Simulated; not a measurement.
# Al2HgS4, PBE: a self-consistent calculation at fixed positions

Program: an electronic-structure code (development build), plane waves with its own PAW datasets. The cell is a crystal's, with a point defect. It was generated, and needn't be a real material.

## Input

Lengths are in Å, energies in eV and positions fractional. Keys for the starting density, mixing and convergence are left out.

```yaml
crystal:
  lattice:
    - [0.013025, 5.723162, 0.021835]
    - [5.600269, 0.013025, -0.039772]
    - [2.843824, 2.847683, -5.187113]
  atoms:
    - { symbol: Al, position: [0.48119, 0.467204, 0.064935] }
    - { symbol: Hg, position: [0.976878, 0.018917, 0.974381] }
    - { symbol: S, position: [0.830357, 0.262532, 0.47438] }
    - { symbol: S, position: [0.421675, 0.399697, 0.736609] }
    - { symbol: S, position: [0.533755, 0.08546, 0.343466] }
    - { symbol: Al, position: [0.88249, 0.847507, 0.730569] }
    - { symbol: S, position: [0.122006, 0.583542, 0.282713] }
kpoints:
  mp_grid: { grid: [4, 4, 4], shift: [0.0, 0.0, 0.0] }
magnetization:
  spin_polarized: false
scf:
  occupations: { method: gaussian, width: 0.0141 }
  lower_state_search: "off"
hamiltonian:
  pseudopotentials: { kind: paw }
  xc: pbe
basis:
  ecutwfc: 420
```

## Result

- Free energy: -18495.5739 eV per cell, -2642.2248 eV per atom (its zero depends on the PAW datasets)
- Energy extrapolated to zero smearing: -18495.5737 eV per cell
- Valence electrons: 50
- k-points at the start of the run: 36
- Spin: not polarised

Electrons near each atom are the smooth valence density's integral over a sphere (radii in Å: Al 1.40, Hg 1.40, S 1.32). The spheres may overlap, only waves up to 11 Å⁻¹ are summed, and the values aren't ionic charges.

| Atom | Electrons |
|---|---|
| Al 1 | 2.32 |
| Hg 2 | 18.59 |
| S 3 | 5.54 |
| S 4 | 5.14 |
| S 5 | 5.22 |
| Al 6 | 2.10 |
| S 7 | 5.59 |

Long-wave Fourier components of the smooth valence density, as its integral over the cell times exp(-iG·r), in electrons:

| h k l | d, Å | Re | Im |
|---|---|---|---|
| 0 0 1 | 5.178 | 9.70 | -0.62 |
| 1 0 0 | 5.026 | 12.9 | 2.85 |
| 1 0 1 | 4.992 | 13.7 | -0.65 |
| 0 1 1 | 4.955 | 15.1 | 4.05 |
| 0 1 0 | 4.896 | 11.8 | -8.03 |
| 1 1 1 | 4.012 | 15.4 | 6.62 |
| 1 -1 0 | 3.993 | 10.0 | 4.34 |
| 1 -1 -1 | 3.186 | 17.4 | -8.25 |
| 1 1 2 | 3.179 | 13.5 | -5.22 |
| 1 1 0 | 3.164 | 14.2 | 6.78 |
| 1 -1 1 | 3.138 | 17.0 | 12.9 |
| 1 0 -1 | 2.966 | 12.1 | -0.48 |
| 0 1 2 | 2.957 | 15.6 | 2.37 |
| 1 0 2 | 2.946 | 12.3 | 9.26 |

This state isn't known to be the ground state.
